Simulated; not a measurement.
# K4Se4Cu2, PBE: a self-consistent calculation at fixed positions

Program: an electronic-structure code (development build), plane waves with its own PAW datasets. The cell is a known structure type with other elements put in, then strained and with its atoms displaced. It was generated, and needn't be a real material.

## Input

Lengths are in Å, energies in eV and positions fractional. Keys for the starting density, mixing and convergence are left out.

```yaml
crystal:
  lattice:
    - [0.032706, 0.062372, 6.371648]
    - [7.04408, -0.00715, 0.036393]
    - [3.499105, 6.421539, -3.10374]
  atoms:
    - { symbol: K, position: [0.133629, 0.196575, 0.274405] }
    - { symbol: K, position: [0.840166, 0.806254, 0.699095] }
    - { symbol: K, position: [0.350733, 0.474093, 0.683174] }
    - { symbol: K, position: [0.62767, 0.494863, 0.284553] }
    - { symbol: Se, position: [0.90791, 0.321739, 0.796979] }
    - { symbol: Se, position: [0.085735, 0.716786, 0.218747] }
    - { symbol: Se, position: [0.602988, 0.088471, 0.246912] }
    - { symbol: Se, position: [0.409289, 0.929027, 0.781605] }
    - { symbol: Cu, position: [0.23877, 0.980737, 0.002964] }
    - { symbol: Cu, position: [0.730246, 0.006086, 0.979874] }
kpoints:
  mp_grid: { grid: [3, 3, 3], shift: [0.5, 0.0, 0.0] }
magnetization:
  spin_polarized: false
scf:
  occupations: { method: fermi_dirac }
  lower_state_search: "off"
hamiltonian:
  pseudopotentials: { kind: paw }
  xc: pbe
basis:
  ecutwfc: 420
```

## Result

- Free energy: -41284.7418 eV per cell, -4128.4742 eV per atom (its zero depends on the PAW datasets)
- Energy extrapolated to zero smearing: -41284.5859 eV per cell
- Valence electrons: 138
- k-points at the start of the run: 14
- Spin: not polarised

Electrons near each atom are the smooth valence density's integral over a sphere (radii in Å: K 1.40, Se 1.40, Cu 1.40). The spheres may overlap, only waves up to 11 Å⁻¹ are summed, and the values aren't ionic charges.

| Atom | Electrons |
|---|---|
| K 1 | 7.84 |
| K 2 | 7.87 |
| K 3 | 7.86 |
| K 4 | 7.83 |
| Se 5 | 14.99 |
| Se 6 | 15.02 |
| Se 7 | 14.94 |
| Se 8 | 15.04 |
| Cu 9 | 18.34 |
| Cu 10 | 18.44 |

Long-wave Fourier components of the smooth valence density, as its integral over the cell times exp(-iG·r), in electrons:

| h k l | d, Å | Re | Im |
|---|---|---|---|
| 0 0 1 | 6.455 | 37.4 | 0.45 |
| 0 1 0 | 6.189 | 41.5 | -0.37 |
| 0 1 1 | 6.178 | 38.8 | 0.75 |
| 1 0 0 | 5.758 | -0.73 | 1.45 |
| 1 0 -1 | 5.669 | 4.98 | 0.71 |
| 1 1 0 | 4.749 | -3.65 | 1.56 |
| 1 -1 -1 | 4.701 | 3.65 | 0.64 |
| 1 1 1 | 3.850 | 25.6 | -12.1 |
| 1 -1 0 | 3.829 | -27.6 | -2.54 |
| 1 1 -1 | 3.802 | -23.3 | 1.92 |
| 1 -1 -2 | 3.771 | 28.0 | 13.7 |
| 0 1 -1 | 3.676 | 33.3 | 0.95 |
| 0 1 2 | 3.669 | 35.5 | 9.21 |
| 1 0 1 | 3.599 | 1.11 | -1.67 |

This state isn't known to be the ground state.
